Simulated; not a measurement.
# TmOs5, r2SCANh: a self-consistent calculation at fixed positions

Program: an electronic-structure code (development build), plane waves with its own PAW datasets. The cell is a known structure type with other elements put in, at an estimated volume. It was generated, and needn't be a real material.

## Input

Lengths are in Å, energies in eV and positions fractional. Keys for the starting density, mixing and convergence are left out.

```yaml
crystal:
  lattice:
    - [0.0, 3.372, 3.372]
    - [3.372, 0.0, 3.372]
    - [3.372, 3.372, 0.0]
  atoms:
    - { symbol: Tm, position: [0.0, 0.0, 0.0] }
    - { symbol: Os, position: [0.625, 0.625, 0.625] }
    - { symbol: Os, position: [0.125, 0.625, 0.625] }
    - { symbol: Os, position: [0.625, 0.625, 0.125] }
    - { symbol: Os, position: [0.625, 0.125, 0.625] }
    - { symbol: Os, position: [0.25, 0.25, 0.25] }
kpoints:
  mp_grid: { grid: [3, 3, 3], shift: [0, 0, 0] }
magnetization:
  spin_polarized: false
scf:
  occupations: { method: fermi_dirac }
hamiltonian:
  pseudopotentials: { kind: paw }
  xc: r2scanh
basis:
  ecutwfc: 500
```

## Result

The hybrid ran on the mesh above. Its free energy and density were then corrected to a 5×5×5 mesh, by adding the change that an r2SCAN run showed between the two meshes.

- Free energy: -69890.4464 eV per cell, -11648.4077 eV per atom (its zero depends on the PAW datasets)
- Valence electrons: 103
- Spin: not polarised

Electrons near each atom are the smooth valence density's integral over a sphere (radii in Å: Tm 1.40, Os 1.40). The spheres may overlap, only waves up to 11 Å⁻¹ are summed, and the values aren't ionic charges.

| Atom | Electrons |
|---|---|
| Tm 1 | 21.78 |
| Os 2 | 16.25 |
| Os 3 | 16.25 |
| Os 4 | 16.24 |
| Os 5 | 16.24 |
| Os 6 | 15.14 |

Long-wave Fourier components of the smooth valence density, as its integral over the cell times exp(-iG·r), in electrons:

| h k l | d, Å | Re | Im |
|---|---|---|---|
| 0 1 0 | 3.894 | 2.10 | 4.69 |
| 1 0 0 | 3.894 | 2.11 | 4.67 |
| 0 0 1 | 3.894 | 2.10 | 4.68 |
| 1 1 1 | 3.894 | 2.11 | -4.67 |
| 1 1 0 | 3.372 | 6.74 | 0.01 |
| 0 1 1 | 3.372 | 6.74 | -0.01 |
| 1 0 1 | 3.372 | 6.74 | -0.01 |
| 0 1 -1 | 2.384 | 20.2 | 0.00 |
| 1 0 -1 | 2.384 | 20.2 | 0.00 |
| 1 2 1 | 2.384 | 20.2 | 0.01 |
| 1 -1 0 | 2.384 | 20.2 | -0.01 |
| 2 1 1 | 2.384 | 20.2 | 0.00 |
| 1 1 2 | 2.384 | 20.2 | 0.00 |
| 0 2 1 | 2.033 | 19.1 | 12.7 |

This state isn't known to be the ground state.
